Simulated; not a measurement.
# Au8Mo4, a composed functional: a self-consistent calculation at fixed positions

Program: an electronic-structure code (development build), plane waves with its own PAW datasets. The cell is a known structure type with other elements put in, at an estimated volume. It was generated, and needn't be a real material.

## Input

Lengths are in Å, energies in eV and positions fractional. Keys for the starting density, mixing and convergence are left out.

```yaml
crystal:
  lattice:
    - [5.383996, 0.0, 0.0]
    - [-2.691998, 4.662683, 0.0]
    - [0.0, 0.0, 8.813356]
  atoms:
    - { symbol: Au, position: [0.833, 0.666, 0.25] }
    - { symbol: Au, position: [0.167, 0.833, 0.75] }
    - { symbol: Au, position: [0.334, 0.167, 0.25] }
    - { symbol: Au, position: [0.167, 0.334, 0.75] }
    - { symbol: Au, position: [0.833, 0.167, 0.25] }
    - { symbol: Au, position: [0.666, 0.833, 0.75] }
    - { symbol: Mo, position: [0.3333, 0.6667, 0.063] }
    - { symbol: Mo, position: [0.6666, 0.3333, 0.563] }
    - { symbol: Mo, position: [0.3333, 0.6667, 0.437] }
    - { symbol: Mo, position: [0.6667, 0.3334, 0.937] }
    - { symbol: Au, position: [0.0, 0.0, 0.0] }
    - { symbol: Au, position: [0.0, 0.0, 0.5] }
kpoints:
  mp_grid: { grid: [4, 4, 2], shift: [0.0, 0.0, 0.5] }
magnetization:
  spin_polarized: false
scf:
  occupations: { method: fermi_dirac }
  lower_state_search: "off"
hamiltonian:
  pseudopotentials: { kind: paw }
  xc: { exchange: r2scan, correlation: pbesol }
basis:
  ecutwfc: 500
```

## Result

- Free energy: -125310.1818 eV per cell, -10442.5152 eV per atom (its zero depends on the PAW datasets)
- Energy extrapolated to zero smearing: -125310.0177 eV per cell
- Valence electrons: 208
- k-points at the start of the run: 10
- Spin: not polarised

Electrons near each atom are the smooth valence density's integral over a sphere (radii in Å: Au 1.40, Mo 1.40). The spheres may overlap, only waves up to 11 Å⁻¹ are summed, and the values aren't ionic charges.

| Atom | Electrons |
|---|---|
| Au 1 | 18.05 |
| Au 2 | 18.05 |
| Au 3 | 18.05 |
| Au 4 | 18.05 |
| Au 5 | 18.05 |
| Au 6 | 18.05 |
| Mo 7 | 12.12 |
| Mo 8 | 12.12 |
| Mo 9 | 12.12 |
| Mo 10 | 12.12 |
| Au 11 | 18.05 |
| Au 12 | 18.05 |

Long-wave Fourier components of the smooth valence density, as its integral over the cell times exp(-iG·r), in electrons:

| h k l | d, Å | Re | Im |
|---|---|---|---|
| 0 1 0 | 4.663 | 24.6 | 0.00 |
| 1 0 0 | 4.663 | 24.6 | 0.00 |
| 1 -1 0 | 4.663 | 24.5 | -0.01 |
| 0 0 2 | 4.407 | -31.0 | 0.00 |
| 0 1 1 | 4.121 | -12.0 | 0.00 |
| 0 1 -1 | 4.121 | 12.0 | 0.00 |
| 1 0 1 | 4.121 | 12.0 | 0.00 |
| 1 0 -1 | 4.121 | -12.0 | 0.00 |
| 1 -1 1 | 4.121 | -12.0 | 0.00 |
| 1 -1 -1 | 4.121 | 12.0 | 0.00 |
| 0 1 2 | 3.203 | 1.18 | 0.00 |
| 0 1 -2 | 3.203 | 1.18 | 0.01 |
| 1 0 2 | 3.203 | 1.18 | 0.00 |
| 1 0 -2 | 3.203 | 1.18 | -0.01 |

This state isn't known to be the ground state.
